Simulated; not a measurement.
# K2OsO2Br4, r2SCAN: a self-consistent calculation at fixed positions

Program: an electronic-structure code (development build), plane waves with its own PAW datasets. The cell is a known structure type with other elements put in, then strained and with its atoms displaced. It was generated, and needn't be a real material.

## Input

Lengths are in Å, energies in eV and positions fractional. Keys for the starting density, mixing and convergence are left out.

```yaml
crystal:
  lattice:
    - [-3.599499, 3.528799, 4.734038]
    - [3.272862, -3.549756, 4.489864]
    - [3.790796, 3.741052, -4.750779]
  atoms:
    - { symbol: K, position: [0.769092, 0.267349, 0.527072] }
    - { symbol: K, position: [0.228562, 0.791846, 0.500852] }
    - { symbol: Os, position: [0.012579, 0.964427, 0.981746] }
    - { symbol: O, position: [0.188588, 0.201086, 0.00115] }
    - { symbol: O, position: [0.772162, 0.789023, 0.984773] }
    - { symbol: Br, position: [0.264794, 0.225489, 0.475201] }
    - { symbol: Br, position: [0.239798, 0.763929, 0.010516] }
    - { symbol: Br, position: [0.744104, 0.778619, 0.521535] }
    - { symbol: Br, position: [0.787155, 0.233281, 0.020198] }
kpoints:
  mp_grid: { grid: [3, 4, 4], shift: [0.0, 0.0, 0.0] }
magnetization:
  spin_polarized: false
scf:
  occupations: { method: fermi_dirac }
  lower_state_search: "off"
hamiltonian:
  pseudopotentials: { kind: paw }
  xc: r2scan
basis:
  ecutwfc: 500
```

## Result

- Free energy: -26793.9490 eV per cell, -2977.1054 eV per atom (its zero depends on the PAW datasets)
- Energy extrapolated to zero smearing: -26793.9310 eV per cell
- Valence electrons: 74
- k-points at the start of the run: 26
- Spin: not polarised

Electrons near each atom are the smooth valence density's integral over a sphere (radii in Å: K 1.40, Os 1.40, O 0.95, Br 1.40). The spheres may overlap, only waves up to 11 Å⁻¹ are summed, and the values aren't ionic charges.

| Atom | Electrons |
|---|---|
| K 1 | 7.81 |
| K 2 | 7.82 |
| Os 3 | 15.51 |
| O 4 | 5.58 |
| O 5 | 5.47 |
| Br 6 | 6.16 |
| Br 7 | 6.56 |
| Br 8 | 6.20 |
| Br 9 | 6.23 |

Long-wave Fourier components of the smooth valence density, as its integral over the cell times exp(-iG·r), in electrons:

| h k l | d, Å | Re | Im |
|---|---|---|---|
| 1 0 -1 | 5.799 | 19.5 | -2.23 |
| 0 1 -1 | 5.706 | 15.6 | 1.71 |
| 1 0 0 | 5.697 | 18.8 | -0.66 |
| 0 1 0 | 5.408 | 19.5 | 2.65 |
| 0 0 1 | 5.196 | 9.68 | 2.07 |
| 1 -1 0 | 4.926 | 9.51 | -4.56 |
| 1 1 -1 | 4.603 | 9.34 | 0.32 |
| 1 -1 1 | 3.631 | 16.1 | 2.00 |
| 1 1 -2 | 3.542 | 13.9 | -0.13 |
| 1 -1 -1 | 3.521 | 15.8 | -0.34 |
| 2 0 -1 | 3.449 | 12.7 | -3.20 |
| 1 1 0 | 3.356 | 12.5 | -2.00 |
| 0 2 -1 | 3.284 | 11.5 | -0.84 |
| 0 1 -2 | 3.141 | 15.4 | -0.05 |

This state isn't known to be the ground state.
